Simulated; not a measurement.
# CsFe2P2, a composed functional: a self-consistent calculation at fixed positions

Program: an electronic-structure code (development build), plane waves with its own PAW datasets. The cell is a known structure type with other elements put in, at an estimated volume. It was generated, and needn't be a real material.

## Input

Lengths are in Å, energies in eV and positions fractional. Keys for the starting density, mixing and convergence are left out.

```yaml
crystal:
  lattice:
    - [0.0, 4.055901, 0.0]
    - [4.055901, 0.0, 0.0]
    - [2.027951, 2.027951, -7.034484]
  atoms:
    - { symbol: Cs, position: [0.0, 0.0, 0.0], spin: 0.0 }
    - { symbol: Fe, position: [0.75, 0.25, 0.5], spin: 4.0 }
    - { symbol: Fe, position: [0.25, 0.75, 0.5], spin: 4.0 }
    - { symbol: P, position: [0.3362, 0.3362, 0.3276], spin: 0.0 }
    - { symbol: P, position: [0.6638, 0.6638, 0.6724], spin: 0.0 }
kpoints:
  mp_grid: { grid: [5, 5, 3], shift: [0, 0, 0] }
magnetization:
  spin_polarized: true
scf:
  occupations: { method: fermi_dirac }
hamiltonian:
  pseudopotentials: { kind: paw }
  xc:
    exchange: pbe
    correlation: pbe
    exx: { coeff: 0.322, omega: 0.172 }
basis:
  ecutwfc: 420
```

## Result

- Free energy: -16149.6056 eV per cell, -3229.9211 eV per atom (its zero depends on the PAW datasets)
- Energy extrapolated to zero smearing: -16149.6050 eV per cell
- Valence electrons: 51
- k-points at the start of the run: 24
- Spin: collinear
- Total spin moment of the cell: about 1.0 μB

Electrons near each atom are the smooth valence density's integral over a sphere (radii in Å: Cs 1.40, Fe 1.40, P 1.39). The spheres may overlap, only waves up to 11 Å⁻¹ are summed, and the values aren't ionic charges. The spin moments are the program's own, from other spheres that don't overlap.

| Atom | Electrons | Spin moment, μB |
|---|---|---|
| Cs 1 | 6.71 | 0.01 |
| Fe 2 | 15.62 | -3.12 |
| Fe 3 | 15.48 | 3.64 |
| P 4 | 4.77 | 0.13 |
| P 5 | 4.77 | 0.13 |

Long-wave Fourier components of the smooth valence density, as its integral over the cell times exp(-iG·r), in electrons:

| h k l | d, Å | Re | Im |
|---|---|---|---|
| 0 0 1 | 7.035 | -26.5 | 0.00 |
| 0 1 0 | 3.897 | 1.56 | -0.13 |
| 0 1 1 | 3.897 | 1.56 | 0.13 |
| 1 0 0 | 3.897 | 1.56 | 0.13 |
| 1 0 1 | 3.897 | 1.56 | -0.13 |
| 0 0 2 | 3.517 | 25.7 | 0.00 |
| 0 1 -1 | 3.068 | 6.94 | 0.08 |
| 1 0 -1 | 3.068 | 6.94 | -0.08 |
| 0 1 2 | 3.068 | 6.94 | -0.08 |
| 1 0 2 | 3.068 | 6.94 | 0.08 |
| 1 1 1 | 2.868 | -16.0 | 0.00 |
| 1 -1 0 | 2.868 | -16.0 | 0.00 |
| 1 1 0 | 2.656 | 22.0 | 0.00 |
| 1 1 2 | 2.656 | 22.0 | 0.00 |

This state isn't known to be the ground state.
